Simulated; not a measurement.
# W2Cs4O8, r2SCAN: a self-consistent calculation at fixed positions

Program: an electronic-structure code (development build), plane waves with its own PAW datasets. The cell is a known structure type with other elements put in, at an estimated volume. It was generated, and needn't be a real material.

## Input

Lengths are in Å, energies in eV and positions fractional. Keys for the starting density, mixing and convergence are left out.

```yaml
crystal:
  lattice:
    - [0.0, 6.466327, 0.0]
    - [6.629201, -3.233164, 0.0]
    - [3.509118, 0.0, -7.310993]
  atoms:
    - { symbol: W, position: [0.174, 0.348, 0.773] }
    - { symbol: W, position: [0.826, 0.652, 0.227] }
    - { symbol: Cs, position: [0.515, 0.03, 0.763] }
    - { symbol: Cs, position: [0.485, 0.97, 0.237] }
    - { symbol: O, position: [0.336, 0.672, 0.623] }
    - { symbol: O, position: [0.664, 0.328, 0.377] }
    - { symbol: O, position: [0.084, 0.168, 0.649] }
    - { symbol: O, position: [0.916, 0.832, 0.351] }
    - { symbol: Cs, position: [0.848, 0.696, 0.731] }
    - { symbol: Cs, position: [0.152, 0.304, 0.269] }
    - { symbol: O, position: [0.38, 0.282, 0.926] }
    - { symbol: O, position: [0.098, 0.718, 0.074] }
    - { symbol: O, position: [0.62, 0.718, 0.074] }
    - { symbol: O, position: [0.902, 0.282, 0.926] }
kpoints:
  mp_grid: { grid: [3, 3, 3], shift: [0.0, 0.0, 0.0] }
magnetization:
  spin_polarized: false
scf:
  occupations: { method: gaussian, width: 0.0617 }
  lower_state_search: "off"
hamiltonian:
  pseudopotentials: { kind: paw }
  xc: r2scan
basis:
  ecutwfc: 500
```

## Result

- Free energy: -48096.3413 eV per cell, -3435.4529 eV per atom (its zero depends on the PAW datasets)
- Energy extrapolated to zero smearing: -48096.3413 eV per cell
- Valence electrons: 112
- k-points at the start of the run: 10
- Spin: not polarised

Electrons near each atom are the smooth valence density's integral over a sphere (radii in Å: W 1.40, Cs 1.40, O 0.95). The spheres may overlap, only waves up to 11 Å⁻¹ are summed, and the values aren't ionic charges.

| Atom | Electrons |
|---|---|
| W 1 | 12.93 |
| W 2 | 12.93 |
| Cs 3 | 6.72 |
| Cs 4 | 6.72 |
| O 5 | 5.60 |
| O 6 | 5.60 |
| O 7 | 5.68 |
| O 8 | 5.68 |
| Cs 9 | 6.72 |
| Cs 10 | 6.72 |
| O 11 | 5.63 |
| O 12 | 5.63 |
| O 13 | 5.63 |
| O 14 | 5.63 |

Long-wave Fourier components of the smooth valence density, as its integral over the cell times exp(-iG·r), in electrons:

| h k l | d, Å | Re | Im |
|---|---|---|---|
| 0 0 1 | 7.311 | 8.60 | 0.00 |
| 0 1 1 | 6.097 | 15.5 | 0.00 |
| 0 1 0 | 5.976 | -8.79 | 0.00 |
| 1 0 0 | 5.687 | 9.76 | 0.00 |
| 1 -1 0 | 5.687 | 9.76 | 0.00 |
| 1 0 1 | 5.018 | 18.4 | 0.00 |
| 1 -1 -1 | 5.018 | 18.4 | 0.00 |
| 1 0 -1 | 4.099 | -19.5 | 0.00 |
| 1 -1 1 | 4.099 | -19.5 | 0.00 |
| 0 1 2 | 3.977 | 23.5 | 0.00 |
| 0 1 -1 | 3.877 | -21.2 | 0.00 |
| 0 0 2 | 3.655 | -23.5 | 0.00 |
| 1 1 1 | 3.630 | -8.53 | 0.00 |
| 1 -2 -1 | 3.630 | -8.53 | 0.00 |

This state isn't known to be the ground state.
